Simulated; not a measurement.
# Sn4Co4Er4, PBE: a self-consistent calculation at fixed positions

Program: an electronic-structure code (development build), plane waves with its own PAW datasets. The cell is strained, with displaced atoms. It was generated, and needn't be a real material.

## Input

Lengths are in Å, energies in eV and positions fractional. Keys for the starting density, mixing and convergence are left out.

```yaml
crystal:
  lattice:
    - [7.200439, 0.166626, 0.137546]
    - [0.105484, 4.378158, 0.054848]
    - [0.144208, 0.090836, 7.637699]
  atoms:
    - { symbol: Sn, position: [0.75434, 0.252634, 0.628967] }
    - { symbol: Sn, position: [0.74241, 0.745449, 0.12695] }
    - { symbol: Sn, position: [0.258514, 0.249675, 0.867606] }
    - { symbol: Sn, position: [0.241923, 0.750448, 0.38069] }
    - { symbol: Co, position: [0.143677, 0.24679, 0.548876] }
    - { symbol: Co, position: [0.357838, 0.747501, 0.062362] }
    - { symbol: Co, position: [0.650605, 0.263452, 0.933976] }
    - { symbol: Co, position: [0.856702, 0.751824, 0.435389] }
    - { symbol: Er, position: [0.014716, 0.258085, 0.178975] }
    - { symbol: Er, position: [0.482082, 0.750668, 0.6712] }
    - { symbol: Er, position: [0.520054, 0.247792, 0.327027] }
    - { symbol: Er, position: [0.976124, 0.746582, 0.830119] }
kpoints:
  mp_grid: { grid: [3, 4, 3], shift: [0.5, 0.5, 0.0] }
magnetization:
  spin_polarized: false
scf:
  occupations: { method: fermi_dirac }
  lower_state_search: "off"
hamiltonian:
  pseudopotentials: { kind: paw }
  xc: pbe
basis:
  ecutwfc: 420
```

## Result

- Free energy: -92947.8651 eV per cell, -7745.6554 eV per atom (its zero depends on the PAW datasets)
- Energy extrapolated to zero smearing: -92946.6665 eV per cell
- Valence electrons: 212
- k-points at the start of the run: 18
- Spin: not polarised

Electrons near each atom are the smooth valence density's integral over a sphere (radii in Å: Sn 1.40, Co 1.39, Er 1.40). The spheres may overlap, only waves up to 11 Å⁻¹ are summed, and the values aren't ionic charges.

| Atom | Electrons |
|---|---|
| Sn 1 | 12.55 |
| Sn 2 | 12.56 |
| Sn 3 | 12.49 |
| Sn 4 | 12.56 |
| Co 5 | 16.54 |
| Co 6 | 16.45 |
| Co 7 | 16.54 |
| Co 8 | 16.52 |
| Er 9 | 20.10 |
| Er 10 | 20.14 |
| Er 11 | 20.11 |
| Er 12 | 20.11 |

Long-wave Fourier components of the smooth valence density, as its integral over the cell times exp(-iG·r), in electrons:

| h k l | d, Å | Re | Im |
|---|---|---|---|
| 0 0 1 | 7.632 | -1.69 | -0.95 |
| 1 0 0 | 7.191 | 0.15 | 1.93 |
| 1 0 1 | 5.333 | -2.42 | 0.46 |
| 1 0 -1 | 5.139 | -1.06 | 3.65 |
| 0 1 0 | 4.374 | -2.41 | 0.07 |
| 0 1 1 | 3.833 | -12.6 | 1.19 |
| 1 1 0 | 3.816 | -0.17 | -1.78 |
| 0 0 2 | 3.816 | 1.75 | 3.41 |
| 0 1 -1 | 3.757 | 7.56 | 1.15 |
| 1 -1 0 | 3.662 | -0.58 | -0.88 |
| 2 0 0 | 3.595 | 11.4 | 1.47 |
| 1 1 1 | 3.469 | 10.3 | 1.13 |
| 1 0 2 | 3.424 | 1.46 | 0.33 |
| 1 1 -1 | 3.360 | 11.0 | -1.62 |

This state isn't known to be the ground state.
